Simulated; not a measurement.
# S16Eu2Mo12, BLYP: a self-consistent calculation at fixed positions

Program: an electronic-structure code (development build), plane waves with its own PAW datasets. The cell is disordered. It was generated, and needn't be a real material.

## Input

Lengths are in Å, energies in eV and positions fractional. Keys for the starting density, mixing and convergence are left out.

```yaml
crystal:
  lattice:
    - [8.853265, 0.479565, -1.259071]
    - [-1.341353, 8.436033, 0.297765]
    - [-1.596623, -0.501864, 8.090238]
  atoms:
    - { symbol: S, position: [0.415903, 0.300017, 0.501337] }
    - { symbol: S, position: [0.943265, 0.158099, 0.114808] }
    - { symbol: S, position: [0.708826, 0.356777, 0.534095] }
    - { symbol: S, position: [0.187671, 0.138322, 0.337207] }
    - { symbol: Eu, position: [0.434893, 0.284024, 0.990348], spin: 7.0 }
    - { symbol: Eu, position: [0.792372, 0.670722, 0.422999], spin: 7.0 }
    - { symbol: S, position: [0.09082, 0.216554, 0.929779] }
    - { symbol: S, position: [0.886094, 0.369489, 0.928982] }
    - { symbol: S, position: [0.665833, 0.184005, 0.300444] }
    - { symbol: S, position: [0.874702, 0.374856, 0.30811] }
    - { symbol: S, position: [0.069292, 0.89287, 0.207146] }
    - { symbol: S, position: [0.556461, 0.613905, 0.080971] }
    - { symbol: S, position: [0.721942, 0.567609, 0.92491] }
    - { symbol: S, position: [0.510114, 0.970886, 0.124863] }
    - { symbol: S, position: [0.231896, 0.917026, 0.037886] }
    - { symbol: S, position: [0.520395, 0.065847, 0.464461] }
    - { symbol: S, position: [0.301615, 0.413733, 0.234858] }
    - { symbol: S, position: [0.622976, 0.275119, 0.76164] }
    - { symbol: Mo, position: [0.180215, 0.028207, 0.729842], spin: 2.0 }
    - { symbol: Mo, position: [0.515344, 0.597978, 0.612439], spin: 2.0 }
    - { symbol: Mo, position: [0.059137, 0.580383, 0.198358], spin: 2.0 }
    - { symbol: Mo, position: [0.144361, 0.337757, 0.561322], spin: 2.0 }
    - { symbol: Mo, position: [0.864696, 0.980906, 0.783142], spin: 2.0 }
    - { symbol: Mo, position: [0.395326, 0.722873, 0.262083], spin: 2.0 }
    - { symbol: Mo, position: [0.232202, 0.785324, 0.508112], spin: 2.0 }
    - { symbol: Mo, position: [0.287839, 0.600514, 0.820169], spin: 2.0 }
    - { symbol: Mo, position: [0.757115, 0.861039, 0.070543], spin: 2.0 }
    - { symbol: Mo, position: [0.921994, 0.036671, 0.403191], spin: 2.0 }
    - { symbol: Mo, position: [0.973037, 0.660878, 0.832367], spin: 2.0 }
    - { symbol: Mo, position: [0.512567, 0.972736, 0.768257], spin: 2.0 }
kpoints:
  mp_grid: { grid: [2, 2, 3], shift: [0.5, 0.5, 0.0] }
magnetization:
  spin_polarized: true
scf:
  occupations: { method: fermi_dirac }
hamiltonian:
  pseudopotentials: { kind: paw }
  xc: blyp
basis:
  ecutwfc: 420
```

## Result

- Free energy: -91687.5607 eV per cell, -3056.2520 eV per atom (its zero depends on the PAW datasets)
- Energy extrapolated to zero smearing: -91686.9986 eV per cell
- Valence electrons: 298
- k-points at the start of the run: 6
- Spin: collinear

Electrons near each atom are the smooth valence density's integral over a sphere (radii in Å: S 1.32, Eu 1.40, Mo 1.40). The spheres may overlap, only waves up to 11 Å⁻¹ are summed, and the values aren't ionic charges. The spin moments are the program's own, from other spheres that don't overlap.

| Atom | Electrons | Spin moment, μB |
|---|---|---|
| S 1 | 5.52 | 0.00 |
| S 2 | 5.45 | 0.00 |
| S 3 | 5.35 | -0.01 |
| S 4 | 5.43 | 0.00 |
| Eu 5 | 14.83 | 6.60 |
| Eu 6 | 14.80 | 6.58 |
| S 7 | 5.37 | -0.01 |
| S 8 | 5.45 | 0.01 |
| S 9 | 5.52 | -0.01 |
| S 10 | 5.38 | -0.01 |
| S 11 | 5.49 | 0.01 |
| S 12 | 5.48 | -0.01 |
| S 13 | 5.43 | 0.01 |
| S 14 | 5.42 | -0.01 |
| S 15 | 5.38 | 0.00 |
| S 16 | 5.31 | 0.00 |
| S 17 | 5.33 | -0.01 |
| S 18 | 5.47 | 0.00 |
| Mo 19 | 12.39 | 0.04 |
| Mo 20 | 12.26 | -0.20 |
| Mo 21 | 12.35 | 0.05 |
| Mo 22 | 12.27 | -0.18 |
| Mo 23 | 12.24 | 0.79 |
| Mo 24 | 12.38 | 0.02 |
| Mo 25 | 12.32 | 0.04 |
| Mo 26 | 12.30 | 0.11 |
| Mo 27 | 12.42 | -0.05 |
| Mo 28 | 12.42 | -0.31 |
| Mo 29 | 12.30 | -0.39 |
| Mo 30 | 12.31 | -0.07 |

Long-wave Fourier components of the smooth valence density, as its integral over the cell times exp(-iG·r), in electrons:

| h k l | d, Å | Re | Im |
|---|---|---|---|
| 0 1 0 | 8.493 | 4.96 | 19.9 |
| 1 0 0 | 8.394 | 4.85 | -10.1 |
| 0 0 1 | 7.789 | -2.01 | 6.57 |
| 1 0 -1 | 6.988 | -11.2 | 14.8 |
| 1 -1 0 | 6.336 | 12.6 | 4.19 |
| 0 1 -1 | 5.838 | -3.45 | -7.08 |
| 1 1 0 | 5.662 | 3.71 | 9.29 |
| 0 1 1 | 5.648 | 8.82 | 5.95 |
| 1 -1 -1 | 5.573 | -10.4 | -8.10 |
| 1 1 -1 | 5.236 | -11.9 | 17.6 |
| 1 0 1 | 4.946 | 4.62 | -2.60 |
| 1 -1 1 | 4.446 | 5.87 | 1.96 |
| 2 0 -1 | 4.350 | 5.86 | 9.25 |
| 0 2 0 | 4.247 | 0.10 | -18.8 |

This state isn't known to be the ground state.
